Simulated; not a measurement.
# Si2Ir2La, a composed functional: a self-consistent calculation at fixed positions

Program: an electronic-structure code (development build), plane waves with its own PAW datasets. The cell matches entry 1539359 of the Crystallography Open Database, at 1.026 times its volume per atom.

## Input

Lengths are in Å, energies in eV and positions fractional. Keys for the starting density, mixing and convergence are left out.

```yaml
crystal:
  lattice:
    - [0.0, 4.129599, 0.0]
    - [4.129599, 0.0, 0.0]
    - [2.0648, 2.0648, -5.168556]
  atoms:
    - { symbol: Si, position: [0.373, 0.373, 0.254], spin: 0.0 }
    - { symbol: Si, position: [0.627, 0.627, 0.746], spin: 0.0 }
    - { symbol: Ir, position: [0.75, 0.25, 0.5], spin: 1.0 }
    - { symbol: Ir, position: [0.25, 0.75, 0.5], spin: 1.0 }
    - { symbol: La, position: [0.0, 0.0, 0.0], spin: 0.0 }
kpoints:
  mp_grid: { grid: [3, 3, 2], shift: [0, 0, 0] }
magnetization:
  spin_polarized: true
scf:
  occupations: { method: fermi_dirac }
hamiltonian:
  pseudopotentials: { kind: paw }
  xc:
    exchange: pbe
    correlation: pbe
    exx: { coeff: 0.3, omega: 0.175 }
basis:
  ecutwfc: 420
```

## Result

The hybrid ran on the mesh above. Its free energy and density were then corrected to a 5×5×4 mesh, by adding the change that a PBE run showed between the two meshes.

- Free energy: -31409.0991 eV per cell, -6281.8198 eV per atom (its zero depends on the PAW datasets)
- Valence electrons: 53
- k-points at the start of the run: 8
- Spin: collinear, with every site's spin moment under 0.01 μB

Electrons near each atom are the smooth valence density's integral over a sphere (radii in Å: Si 1.40, Ir 1.40, La 1.40). The spheres may overlap, only waves up to 11 Å⁻¹ are summed, and the values aren't ionic charges.

| Atom | Electrons |
|---|---|
| Si 1 | 3.89 |
| Si 2 | 3.89 |
| Ir 3 | 16.24 |
| Ir 4 | 16.24 |
| La 5 | 8.20 |

Long-wave Fourier components of the smooth valence density, as its integral over the cell times exp(-iG·r), in electrons:

| h k l | d, Å | Re | Im |
|---|---|---|---|
| 0 0 1 | 5.169 | -20.8 | 0.00 |
| 0 1 0 | 3.835 | 3.13 | 0.00 |
| 0 1 1 | 3.835 | 3.13 | 0.00 |
| 1 0 0 | 3.835 | 3.13 | 0.00 |
| 1 0 1 | 3.835 | 3.13 | 0.00 |
| 1 1 1 | 2.920 | -13.8 | 0.00 |
| 1 -1 0 | 2.920 | -13.8 | 0.00 |
| 0 1 2 | 2.646 | 4.09 | 0.00 |
| 0 1 -1 | 2.646 | 4.10 | 0.00 |
| 1 0 2 | 2.646 | 4.09 | 0.00 |
| 1 0 -1 | 2.646 | 4.10 | 0.00 |
| 0 0 2 | 2.584 | 18.2 | 0.00 |
| 1 1 2 | 2.542 | 19.2 | 0.00 |
| 1 -1 1 | 2.542 | 19.2 | 0.00 |

This state isn't known to be the ground state.
